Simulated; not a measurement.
# Ni2O5Br2Sr3, a composed functional +U: a self-consistent calculation at fixed positions

Program: an electronic-structure code (development build), plane waves with its own PAW datasets. The cell is a slab in vacuum. It was generated, and needn't be a real material.

## Input

Lengths are in Å, energies in eV and positions fractional. Keys for the starting density, mixing and convergence are left out.

```yaml
crystal:
  lattice:
    - [4.040154, 0.0, 0.0]
    - [1.720251, -12.300747, 0.0]
    - [0.0, 0.0, 14.859017]
  atoms:
    - { symbol: Ni, position: [0.892851, 0.175151, 0.173262], spin: 2.0 }
    - { symbol: Ni, position: [0.075317, 0.890595, 0.209563], spin: 2.0 }
    - { symbol: O, position: [0.959056, 0.032317, 0.187048], spin: 0.0 }
    - { symbol: O, position: [0.393918, 0.207573, 0.178667], spin: 0.0 }
    - { symbol: O, position: [0.89363, 0.200915, 0.025394], spin: 0.0 }
    - { symbol: O, position: [0.589861, 0.855687, 0.201816], spin: 0.0 }
    - { symbol: O, position: [0.056983, 0.829733, 0.077229], spin: 0.0 }
    - { symbol: Br, position: [0.785576, 0.440848, 0.136488], spin: 0.0 }
    - { symbol: Br, position: [0.159087, 0.645369, 0.241106], spin: 0.0 }
    - { symbol: Sr, position: [0.468752, 0.010013, 0.054941], spin: 0.0 }
    - { symbol: Sr, position: [0.392142, 0.295349, 0.015734], spin: 0.0 }
    - { symbol: Sr, position: [0.665781, 0.697265, 0.100603], spin: 0.0 }
kpoints:
  mp_grid: { grid: [5, 2, 1], shift: [0.5, 0.5, 0.0] }
magnetization:
  spin_polarized: true
scf:
  occupations: { method: methfessel_paxton, width: 0.0584 }
hamiltonian:
  pseudopotentials: { kind: paw }
  xc:
    exchange: { pbe: { weight: 1.0, kappa: 1.259, mu: 0.1227 } }
    correlation: { pbe: { weight: 1.0, beta: 0.0466 } }
  hubbard:
    projectors: all-electron-ortho-atomic
    sites: [{ species: Ni, l: d, u_eff: 4.27 }]
basis:
  ecutwfc: 420
```

## Result

- Free energy: -30369.7796 eV per cell, -2530.8150 eV per atom (its zero depends on the PAW datasets)
- Energy extrapolated to zero smearing: -30369.7800 eV per cell
- Valence electrons: 110
- k-points at the start of the run: 5
- Spin: collinear
- Total spin moment of the cell: about 4.0 μB

Electrons near each atom are the smooth valence density's integral over a sphere (radii in Å: Ni 1.38, O 0.95, Br 1.40, Sr 1.40). The spheres may overlap, only waves up to 11 Å⁻¹ are summed, and the values aren't ionic charges. The spin moments are the program's own, from other spheres that don't overlap.

| Atom | Electrons | Spin moment, μB |
|---|---|---|
| Ni 1 | 17.63 | 1.39 |
| Ni 2 | 17.63 | 1.46 |
| O 3 | 5.67 | 0.13 |
| O 4 | 5.46 | -0.19 |
| O 5 | 5.57 | 0.08 |
| O 6 | 5.46 | 0.40 |
| O 7 | 5.49 | 0.24 |
| Br 8 | 6.04 | -0.01 |
| Br 9 | 6.04 | 0.05 |
| Sr 10 | 7.92 | 0.00 |
| Sr 11 | 8.17 | 0.00 |
| Sr 12 | 8.08 | 0.00 |

Long-wave Fourier components of the smooth valence density, as its integral over the cell times exp(-iG·r), in electrons:

| h k l | d, Å | Re | Im |
|---|---|---|---|
| 0 0 1 | 14.859 | 61.3 | -75.3 |
| 0 1 0 | 12.301 | 30.6 | -5.08 |
| 0 1 1 | 9.475 | 18.7 | -34.6 |
| 0 1 -1 | 9.475 | 10.7 | 13.7 |
| 0 0 2 | 7.429 | -17.8 | -63.0 |
| 0 1 2 | 6.359 | -15.9 | -31.4 |
| 0 1 -2 | 6.359 | -9.11 | 6.13 |
| 0 2 0 | 6.150 | -17.8 | 1.47 |
| 0 2 1 | 5.683 | -12.3 | 8.49 |
| 0 2 -1 | 5.683 | -14.1 | -8.29 |
| 0 0 3 | 4.953 | -32.8 | -1.07 |
| 0 2 2 | 4.738 | -6.14 | 7.67 |
| 0 2 -2 | 4.738 | -2.76 | -10.8 |
| 0 1 3 | 4.595 | -20.8 | 4.65 |

This state isn't known to be the ground state.
